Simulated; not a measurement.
# Bi2CI5, PBE: a self-consistent calculation at fixed positions

Program: an electronic-structure code (development build), plane waves with its own PAW datasets. The cell is a known structure type with other elements put in, at an estimated volume. It was generated, and needn't be a real material.

## Input

Lengths are in Å, energies in eV and positions fractional. Keys for the starting density, mixing and convergence are left out.

```yaml
crystal:
  lattice:
    - [0.0, 5.32066, 0.0]
    - [5.324794, 0.0, 0.0]
    - [2.662397, 2.66033, -9.419994]
  atoms:
    - { symbol: Bi, position: [0.0, 0.0, 0.0] }
    - { symbol: Bi, position: [0.68433, 0.68433, 0.63134] }
    - { symbol: C, position: [0.338, 0.338, 0.324] }
    - { symbol: I, position: [0.604, 0.104, 0.792] }
    - { symbol: I, position: [0.102, 0.602, 0.796] }
    - { symbol: I, position: [0.591, 0.305, 0.39] }
    - { symbol: I, position: [0.019, 0.305, 0.39] }
    - { symbol: I, position: [0.443, 0.443, 0.114] }
kpoints:
  mp_grid: { grid: [4, 4, 2], shift: [0.5, 0.0, 0.0] }
magnetization:
  spin_polarized: false
scf:
  occupations: { method: fermi_dirac }
  lower_state_search: "off"
hamiltonian:
  pseudopotentials: { kind: paw }
  xc: pbe
basis:
  ecutwfc: 420
```

## Result

- Free energy: -62590.6135 eV per cell, -7823.8267 eV per atom (its zero depends on the PAW datasets)
- Energy extrapolated to zero smearing: -62590.4886 eV per cell
- Valence electrons: 119
- k-points at the start of the run: 16
- Spin: not polarised

Electrons near each atom are the smooth valence density's integral over a sphere (radii in Å: Bi 1.40, C 1.06, I 1.40). The spheres may overlap, only waves up to 11 Å⁻¹ are summed, and the values aren't ionic charges.

| Atom | Electrons |
|---|---|
| Bi 1 | 12.67 |
| Bi 2 | 12.72 |
| C 3 | 5.22 |
| I 4 | 15.08 |
| I 5 | 15.08 |
| I 6 | 16.24 |
| I 7 | 16.24 |
| I 8 | 15.26 |

Long-wave Fourier components of the smooth valence density, as its integral over the cell times exp(-iG·r), in electrons:

| h k l | d, Å | Re | Im |
|---|---|---|---|
| 0 0 1 | 9.420 | -1.00 | 6.73 |
| 0 1 0 | 5.124 | -17.2 | -23.2 |
| 0 1 1 | 5.124 | -17.2 | 23.2 |
| 1 0 0 | 5.120 | -5.47 | 8.96 |
| 1 0 1 | 5.120 | -5.47 | -8.96 |
| 0 0 2 | 4.710 | -7.69 | 18.5 |
| 0 1 2 | 4.061 | 37.9 | 1.73 |
| 0 1 -1 | 4.061 | 37.9 | -1.73 |
| 1 0 2 | 4.059 | 12.5 | 17.6 |
| 1 0 -1 | 4.059 | 12.5 | -17.6 |
| 1 1 1 | 3.764 | 4.83 | 0.00 |
| 1 -1 0 | 3.764 | 4.83 | 0.00 |
| 1 1 0 | 3.495 | 7.90 | 21.8 |
| 1 1 2 | 3.495 | 7.90 | -21.8 |

This state isn't known to be the ground state.
